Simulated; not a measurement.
# Ba2MnTeO6, a composed functional: a self-consistent calculation at fixed positions

Program: an electronic-structure code (development build), plane waves with its own PAW datasets. The cell is strained, with displaced atoms. It was generated, and needn't be a real material.

## Input

Lengths are in Å, energies in eV and positions fractional. Keys for the starting density, mixing and convergence are left out.

```yaml
crystal:
  lattice:
    - [-0.055894, 4.309024, 4.228831]
    - [4.000066, -0.101657, 4.274594]
    - [3.892744, 4.247464, 0.005665]
  atoms:
    - { symbol: Ba, position: [0.22225, 0.254324, 0.273994] }
    - { symbol: Ba, position: [0.75444, 0.73448, 0.764977] }
    - { symbol: Mn, position: [0.990285, 0.999497, 0.004729] }
    - { symbol: Te, position: [0.498023, 0.510354, 0.47974] }
    - { symbol: O, position: [0.738409, 0.270677, 0.262272] }
    - { symbol: O, position: [0.266303, 0.732678, 0.270413] }
    - { symbol: O, position: [0.28145, 0.734371, 0.730111] }
    - { symbol: O, position: [0.746803, 0.246983, 0.753564] }
    - { symbol: O, position: [0.259901, 0.26034, 0.73228] }
    - { symbol: O, position: [0.746774, 0.735407, 0.249272] }
kpoints:
  mp_grid: { grid: [4, 4, 4], shift: [0.0, 0.0, 0.5] }
magnetization:
  spin_polarized: false
scf:
  occupations: { method: cold, width: 0.146 }
  lower_state_search: "off"
hamiltonian:
  pseudopotentials: { kind: paw }
  xc:
    exchange: { pbe: { weight: 1.0, kappa: 0.451, mu: 0.2096 } }
    correlation: lyp
basis:
  ecutwfc: 420
```

## Result

- Free energy: -26083.8851 eV per cell, -2608.3885 eV per atom (its zero depends on the PAW datasets)
- Energy extrapolated to zero smearing: -26083.8772 eV per cell
- Valence electrons: 87
- k-points at the start of the run: 32
- Spin: not polarised

Electrons near each atom are the smooth valence density's integral over a sphere (radii in Å: Ba 1.40, Mn 1.40, Te 1.40, O 0.95). The spheres may overlap, only waves up to 11 Å⁻¹ are summed, and the values aren't ionic charges.

| Atom | Electrons |
|---|---|
| Ba 1 | 7.37 |
| Ba 2 | 7.37 |
| Mn 3 | 14.21 |
| Te 4 | 15.12 |
| O 5 | 5.78 |
| O 6 | 5.72 |
| O 7 | 5.72 |
| O 8 | 5.58 |
| O 9 | 5.63 |
| O 10 | 5.67 |

Long-wave Fourier components of the smooth valence density, as the integral over the cell of the density times exp(-iG·r), in electrons:

| h k l | d, Å | Re | Im |
|---|---|---|---|
| 0 1 0 | 4.920 | -3.06 | 0.74 |
| 1 0 0 | 4.850 | -1.02 | 0.84 |
| 1 1 1 | 4.763 | -2.08 | -0.38 |
| 0 0 1 | 4.750 | -2.13 | -1.80 |
| 1 0 1 | 4.326 | 23.1 | 3.78 |
| 1 1 0 | 4.248 | 23.1 | -1.54 |
| 0 1 1 | 3.972 | 23.2 | 1.82 |
| 0 1 -1 | 3.045 | 17.4 | -1.56 |
| 2 1 1 | 3.018 | 17.3 | 1.73 |
| 1 -1 0 | 2.985 | 17.4 | 2.61 |
| 1 2 1 | 2.919 | 17.0 | 0.77 |
| 1 0 -1 | 2.884 | 16.5 | 2.87 |
| 1 1 2 | 2.870 | 16.3 | 3.31 |
| 1 -1 1 | 2.623 | 1.52 | -1.64 |

This state isn't known to be the ground state. Spin polarisation was switched off, and a magnetic state may lie much lower.
